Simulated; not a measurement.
# ISr2N, r2SCAN with spin-orbit coupling: a self-consistent calculation at fixed positions

Program: an electronic-structure code (development build), plane waves with its own PAW datasets. The cell is strained, with displaced atoms. It was generated, and needn't be a real material.

## Input

Lengths are in Å, energies in eV and positions fractional. Keys for the starting density, mixing and convergence are left out.

```yaml
crystal:
  lattice:
    - [4.061779, -0.138288, -0.024732]
    - [-2.150651, 3.579008, 0.033793]
    - [0.032382, -2.29243, 7.929105]
  atoms:
    - { symbol: I, position: [0.910084, 0.949182, 0.975936] }
    - { symbol: Sr, position: [0.172325, 0.443811, 0.684188] }
    - { symbol: Sr, position: [0.76466, 0.495105, 0.352351] }
    - { symbol: "N", position: [0.495698, 0.974762, 0.505702] }
kpoints:
  mp_grid: { grid: [5, 5, 3], shift: [0.0, 0.0, 0.5] }
magnetization:
  noncollinear: true
  spin_orbit: true
scf:
  occupations: { method: fermi_dirac }
hamiltonian:
  pseudopotentials: { kind: paw_fr }
  xc: r2scan
basis:
  ecutwfc: 500
```

## Result

- Free energy: -15007.2211 eV per cell, -3751.8053 eV per atom (its zero depends on the PAW datasets)
- Energy extrapolated to zero smearing: -15007.2211 eV per cell
- Valence electrons: 42
- k-points at the start of the run: 38
- Spin: spinor wavefunctions, with every site's spin moment under 0.01 μB

Electrons near each atom are the smooth valence density's integral over a sphere (radii in Å: I 1.40, Sr 1.40, N 1.02). The spheres may overlap, only waves up to 11 Å⁻¹ are summed, and the values aren't ionic charges.

| Atom | Electrons |
|---|---|
| I 1 | 15.19 |
| Sr 2 | 8.10 |
| Sr 3 | 8.09 |
| N 4 | 4.68 |

Long-wave Fourier components of the smooth valence density, as its integral over the cell times exp(-iG·r), in electrons:

| h k l | d, Å | Re | Im |
|---|---|---|---|
| 0 0 1 | 7.943 | 1.83 | 3.57 |
| 0 0 2 | 3.971 | 10.5 | 4.81 |
| 1 -1 0 | 3.585 | 5.73 | 3.41 |
| 0 1 -1 | 3.461 | 10.9 | 2.30 |
| 1 -1 1 | 3.446 | 5.91 | 4.65 |
| 1 0 0 | 3.374 | 8.37 | 6.45 |
| 0 1 0 | 3.372 | 4.26 | 2.16 |
| 1 0 -1 | 3.282 | 4.34 | 1.56 |
| 1 -1 -1 | 3.114 | 23.1 | 1.69 |
| 0 1 -2 | 3.005 | 19.0 | 3.36 |
| 1 0 1 | 2.954 | 17.3 | 7.05 |
| 1 -1 2 | 2.859 | 12.9 | 3.93 |
| 0 1 1 | 2.838 | 10.8 | 4.39 |
| 1 0 -2 | 2.779 | 11.2 | 4.55 |

This state isn't known to be the ground state.
